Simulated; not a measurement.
# C4O2H6, PBE: a self-consistent calculation at fixed positions

Program: an electronic-structure code (development build), plane waves with its own PAW datasets. The system is an isolated atom, molecule or cluster in a periodic box.

## Input

Lengths are in Å, energies in eV and positions fractional. Keys for the starting density, mixing and convergence are left out.

```yaml
crystal:
  lattice:
    - [16.832207, 0.0, 0.0]
    - [0.0, 14.612963, 0.0]
    - [0.0, 0.0, 14.327816]
  atoms:
    - { symbol: C, position: [0.434394677, 0.529493006, 0.503262706] }
    - { symbol: O, position: [0.510905734, 0.531654872, 0.579307733] }
    - { symbol: C, position: [0.56470691, 0.459666424, 0.542149003] }
    - { symbol: C, position: [0.394454792, 0.528893234, 0.456070596] }
    - { symbol: C, position: [0.610105618, 0.502385431, 0.456999546] }
    - { symbol: O, position: [0.647915418, 0.569531244, 0.483772467] }
    - { symbol: H, position: [0.529176281, 0.392988022, 0.526123879] }
    - { symbol: H, position: [0.597219579, 0.443171262, 0.599190853] }
    - { symbol: H, position: [0.341174486, 0.52683052, 0.403368055] }
    - { symbol: H, position: [0.570452329, 0.511715867, 0.400809147] }
    - { symbol: H, position: [0.645797066, 0.436573274, 0.431676735] }
    - { symbol: H, position: [0.658825514, 0.607011978, 0.433028655] }
kpoints:
  mp_grid: { grid: [1, 1, 1], shift: [0.0, 0.0, 0.0] }
magnetization:
  spin_polarized: false
scf:
  occupations: { method: fermi_dirac }
  lower_state_search: "off"
hamiltonian:
  pseudopotentials: { kind: paw }
  xc: pbe
basis:
  ecutwfc: 420
```

## Result

- Free energy: -2221.7227 eV per cell, -185.1436 eV per atom (its zero depends on the PAW datasets)
- Energy extrapolated to zero smearing: -2221.7227 eV per cell
- Valence electrons: 34
- k-points at the start of the run: 1
- Spin: not polarised

Electrons near each atom are the smooth valence density's integral over a sphere (radii in Å: C 1.06, O 0.95, H 0.66). The spheres may overlap, only waves up to 11 Å⁻¹ are summed, and the values aren't ionic charges.

| Atom | Electrons |
|---|---|
| C 1 | 5.02 |
| O 2 | 5.62 |
| C 3 | 4.61 |
| C 4 | 5.23 |
| C 5 | 5.36 |
| O 6 | 6.26 |
| H 7 | 0.80 |
| H 8 | 0.99 |
| H 9 | 0.74 |
| H 10 | 0.94 |
| H 11 | 0.80 |
| H 12 | 1.16 |

Long-wave Fourier components of the smooth valence density, as its integral over the cell times exp(-iG·r), in electrons:

| h k l | d, Å | Re | Im |
|---|---|---|---|
| 1 0 0 | 16.832 | -27.2 | 7.14 |
| 0 1 0 | 14.613 | -31.8 | 3.73 |
| 0 0 1 | 14.328 | -31.4 | 0.22 |
| 1 1 0 | 11.035 | 24.8 | -8.76 |
| 1 -1 0 | 11.035 | 26.3 | -3.89 |
| 1 0 1 | 10.910 | 25.0 | -8.02 |
| 1 0 -1 | 10.910 | 25.0 | -5.45 |
| 0 1 1 | 10.231 | 29.9 | -3.78 |
| 0 1 -1 | 10.231 | 28.9 | -3.30 |
| 1 1 1 | 8.742 | -22.9 | 9.70 |
| 1 1 -1 | 8.742 | -22.5 | 6.79 |
| 1 -1 1 | 8.742 | -24.0 | 4.67 |
| 1 -1 -1 | 8.742 | -24.7 | 2.68 |
| 2 0 0 | 8.416 | 11.6 | -9.04 |

This state isn't known to be the ground state.
